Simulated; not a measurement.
# Ir2Ce, a composed functional: a self-consistent calculation at fixed positions

Program: an electronic-structure code (development build), plane waves with its own PAW datasets. The cell is a known structure type with other elements put in, then strained and with its atoms displaced. It was generated, and needn't be a real material.

## Input

Lengths are in Å, energies in eV and positions fractional. Keys for the starting density, mixing and convergence are left out.

```yaml
crystal:
  lattice:
    - [0.0145, 4.232045, 0.009995]
    - [4.232862, 0.0145, 0.004077]
    - [2.118832, 2.111384, -5.061187]
  atoms:
    - { symbol: Ir, position: [0.724792, 0.234412, 0.502796] }
    - { symbol: Ir, position: [0.257316, 0.747775, 0.500115] }
    - { symbol: Ce, position: [0.979301, 0.026431, 0.975631] }
kpoints:
  mp_grid: { grid: [3, 3, 2], shift: [0, 0, 0] }
magnetization:
  spin_polarized: false
scf:
  occupations: { method: fermi_dirac }
hamiltonian:
  pseudopotentials: { kind: paw }
  xc:
    exchange: pbe
    correlation: pbe
    exx: { coeff: 0.158, omega: 0.246 }
basis:
  ecutwfc: 420
```

## Result

The hybrid ran on the mesh above. Its free energy and density were then corrected to a 5×5×4 mesh, by adding the change that a PBE run showed between the two meshes.

- Free energy: -30447.8218 eV per cell, -10149.2739 eV per atom (its zero depends on the PAW datasets)
- Valence electrons: 46
- k-points at the start of the run: 10
- Spin: not polarised

Electrons near each atom are the smooth valence density's integral over a sphere (radii in Å: Ir 1.40, Ce 1.40). The spheres may overlap, only waves up to 11 Å⁻¹ are summed, and the values aren't ionic charges.

| Atom | Electrons |
|---|---|
| Ir 1 | 15.59 |
| Ir 2 | 15.59 |
| Ce 3 | 9.09 |

Long-wave Fourier components of the smooth valence density, as the integral over the cell of the density times exp(-iG·r), in electrons:

| h k l | d, Å | Re | Im |
|---|---|---|---|
| 0 0 1 | 5.068 | -20.1 | 1.55 |
| 1 0 0 | 3.912 | 3.88 | 0.67 |
| 0 1 0 | 3.909 | 7.37 | -1.01 |
| 0 1 1 | 3.903 | 5.61 | -0.10 |
| 1 0 1 | 3.899 | 8.44 | 1.91 |
| 1 1 1 | 3.003 | -15.0 | -1.49 |
| 1 -1 0 | 2.982 | -15.3 | 1.35 |
| 1 0 -1 | 2.647 | 5.39 | 0.03 |
| 0 1 -1 | 2.643 | 2.42 | -1.16 |
| 0 1 2 | 2.638 | 3.85 | 0.52 |
| 1 0 2 | 2.634 | 1.63 | 1.41 |
| 1 1 0 | 2.589 | 19.9 | 1.77 |
| 1 1 2 | 2.578 | 19.8 | 2.42 |
| 1 -1 -1 | 2.573 | 20.0 | 0.68 |

This state isn't known to be the ground state. Spin polarisation was switched off, and a magnetic state may lie much lower.
